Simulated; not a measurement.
# Sm4As4Te4, PBE: a self-consistent calculation at fixed positions

Program: an electronic-structure code (development build), plane waves with its own PAW datasets. The cell matches entry 4321151 of the Crystallography Open Database, at 0.982 times its volume per atom.

## Input

Lengths are in Å, energies in eV and positions fractional. Keys for the starting density, mixing and convergence are left out.

```yaml
crystal:
  lattice:
    - [7.572612, 0.0, 0.0]
    - [0.0, 4.057779, 0.0]
    - [0.0, 0.0, 9.931473]
  atoms:
    - { symbol: Sm, position: [0.22726, 0.25, 0.34182] }
    - { symbol: Sm, position: [0.27274, 0.75, 0.84182] }
    - { symbol: Sm, position: [0.72726, 0.25, 0.15818] }
    - { symbol: Sm, position: [0.77274, 0.75, 0.65818] }
    - { symbol: As, position: [0.09371, 0.25, 0.03897] }
    - { symbol: As, position: [0.40629, 0.75, 0.53897] }
    - { symbol: As, position: [0.59371, 0.25, 0.46103] }
    - { symbol: As, position: [0.90629, 0.75, 0.96103] }
    - { symbol: Te, position: [0.08757, 0.25, 0.6491] }
    - { symbol: Te, position: [0.41243, 0.75, 0.1491] }
    - { symbol: Te, position: [0.58757, 0.25, 0.8509] }
    - { symbol: Te, position: [0.91243, 0.75, 0.3509] }
kpoints:
  mp_grid: { grid: [3, 5, 2], shift: [0.0, 0.0, 0.5] }
magnetization:
  spin_polarized: false
scf:
  occupations: { method: fermi_dirac }
  lower_state_search: "off"
hamiltonian:
  pseudopotentials: { kind: paw }
  xc: pbe
basis:
  ecutwfc: 420
```

## Result

- Free energy: -80318.3832 eV per cell, -6693.1986 eV per atom (its zero depends on the PAW datasets)
- Energy extrapolated to zero smearing: -80316.8076 eV per cell
- Valence electrons: 188
- k-points at the start of the run: 6
- Spin: not polarised

Electrons near each atom are the smooth valence density's integral over a sphere (radii in Å: Sm 1.40, As 1.40, Te 1.40). The spheres may overlap, only waves up to 11 Å⁻¹ are summed, and the values aren't ionic charges.

| Atom | Electrons |
|---|---|
| Sm 1 | 13.71 |
| Sm 2 | 13.71 |
| Sm 3 | 13.71 |
| Sm 4 | 13.71 |
| As 5 | 14.02 |
| As 6 | 14.02 |
| As 7 | 14.02 |
| As 8 | 14.02 |
| Te 9 | 14.21 |
| Te 10 | 14.21 |
| Te 11 | 14.21 |
| Te 12 | 14.21 |

Long-wave Fourier components of the smooth valence density, as its integral over the cell times exp(-iG·r), in electrons:

| h k l | d, Å | Re | Im |
|---|---|---|---|
| 1 0 1 | 6.022 | 11.2 | 0.00 |
| 1 0 -1 | 6.022 | 11.2 | 0.00 |
| 0 0 2 | 4.966 | 9.49 | 0.00 |
| 1 0 2 | 4.152 | 4.36 | 0.00 |
| 1 0 -2 | 4.152 | -4.36 | 0.00 |
| 2 0 0 | 3.786 | -2.33 | 0.00 |
| 0 1 1 | 3.756 | -10.1 | 0.00 |
| 0 1 -1 | 3.756 | 10.1 | 0.00 |
| 2 0 1 | 3.538 | 11.6 | 0.00 |
| 2 0 -1 | 3.538 | -11.6 | 0.00 |
| 1 1 1 | 3.365 | 10.2 | 0.00 |
| 1 1 -1 | 3.365 | 10.2 | 0.00 |
| 1 -1 1 | 3.365 | -10.2 | 0.00 |
| 1 -1 -1 | 3.365 | -10.2 | 0.00 |

This state isn't known to be the ground state.
